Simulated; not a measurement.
# Na5O5Pb, PBE: a self-consistent calculation at fixed positions

Program: an electronic-structure code (development build), plane waves with its own PAW datasets. The cell is a crystal's, with a point defect. It was generated, and needn't be a real material.

## Input

Lengths are in Å, energies in eV and positions fractional. Keys for the starting density, mixing and convergence are left out.

```yaml
crystal:
  lattice:
    - [0.105827, -0.04626, 5.563825]
    - [3.796607, -3.700921, 2.887605]
    - [3.692262, 3.702403, -2.740516]
  atoms:
    - { symbol: Na, position: [0.279007, 0.009479, 0.568674] }
    - { symbol: Na, position: [0.273324, 0.434516, 0.986823] }
    - { symbol: Na, position: [0.684149, 0.006391, 0.408643] }
    - { symbol: O, position: [0.983667, 0.277725, 0.265737] }
    - { symbol: O, position: [0.263647, 0.747612, 0.2737] }
    - { symbol: O, position: [0.977582, 0.758523, 0.743365] }
    - { symbol: O, position: [0.738473, 0.272927, 0.742684] }
    - { symbol: O, position: [0.438928, 0.00711, 0.98773] }
    - { symbol: Na, position: [0.783831, 0.486804, 0.507481] }
    - { symbol: Na, position: [0.263799, 0.50941, 0.495088] }
    - { symbol: Pb, position: [0.0602, 0.011698, 0.989674] }
kpoints:
  mp_grid: { grid: [4, 4, 4], shift: [0.0, 0.5, 0.0] }
magnetization:
  spin_polarized: false
scf:
  occupations: { method: fermi_dirac }
  lower_state_search: "off"
hamiltonian:
  pseudopotentials: { kind: paw }
  xc: pbe
basis:
  ecutwfc: 420
```

## Result

- Free energy: -22172.9006 eV per cell, -2015.7182 eV per atom (its zero depends on the PAW datasets)
- Energy extrapolated to zero smearing: -22172.7762 eV per cell
- Valence electrons: 89
- k-points at the start of the run: 32
- Spin: not polarised

Electrons near each atom are the smooth valence density's integral over a sphere (radii in Å: Na 1.40, O 0.95, Pb 1.40). The spheres may overlap, only waves up to 11 Å⁻¹ are summed, and the values aren't ionic charges.

| Atom | Electrons |
|---|---|
| Na 1 | 8.73 |
| Na 2 | 8.57 |
| Na 3 | 8.57 |
| O 4 | 5.63 |
| O 5 | 5.66 |
| O 6 | 5.72 |
| O 7 | 5.71 |
| O 8 | 5.60 |
| Na 9 | 8.68 |
| Na 10 | 8.59 |
| Pb 11 | 12.81 |

Long-wave Fourier components of the smooth valence density, as its integral over the cell times exp(-iG·r), in electrons:

| h k l | d, Å | Re | Im |
|---|---|---|---|
| 0 0 1 | 5.249 | -6.97 | 1.00 |
| 0 1 0 | 5.244 | 7.70 | -4.94 |
| 1 1 0 | 4.548 | 7.48 | -0.06 |
| 1 1 -1 | 4.473 | 8.23 | 1.63 |
| 1 0 0 | 4.400 | 9.52 | -12.5 |
| 1 0 -1 | 4.383 | 8.90 | -12.9 |
| 0 1 1 | 3.742 | 9.64 | -3.25 |
| 0 1 -1 | 3.678 | 8.82 | -3.05 |
| 1 2 0 | 2.914 | -8.71 | -8.93 |
| 1 1 1 | 2.895 | 0.32 | 3.20 |
| 1 2 -1 | 2.879 | -5.04 | -9.58 |
| 1 0 1 | 2.841 | 0.65 | -8.26 |
| 1 1 -2 | 2.837 | 1.08 | 0.74 |
| 1 0 -2 | 2.828 | -1.59 | -12.4 |

This state isn't known to be the ground state.
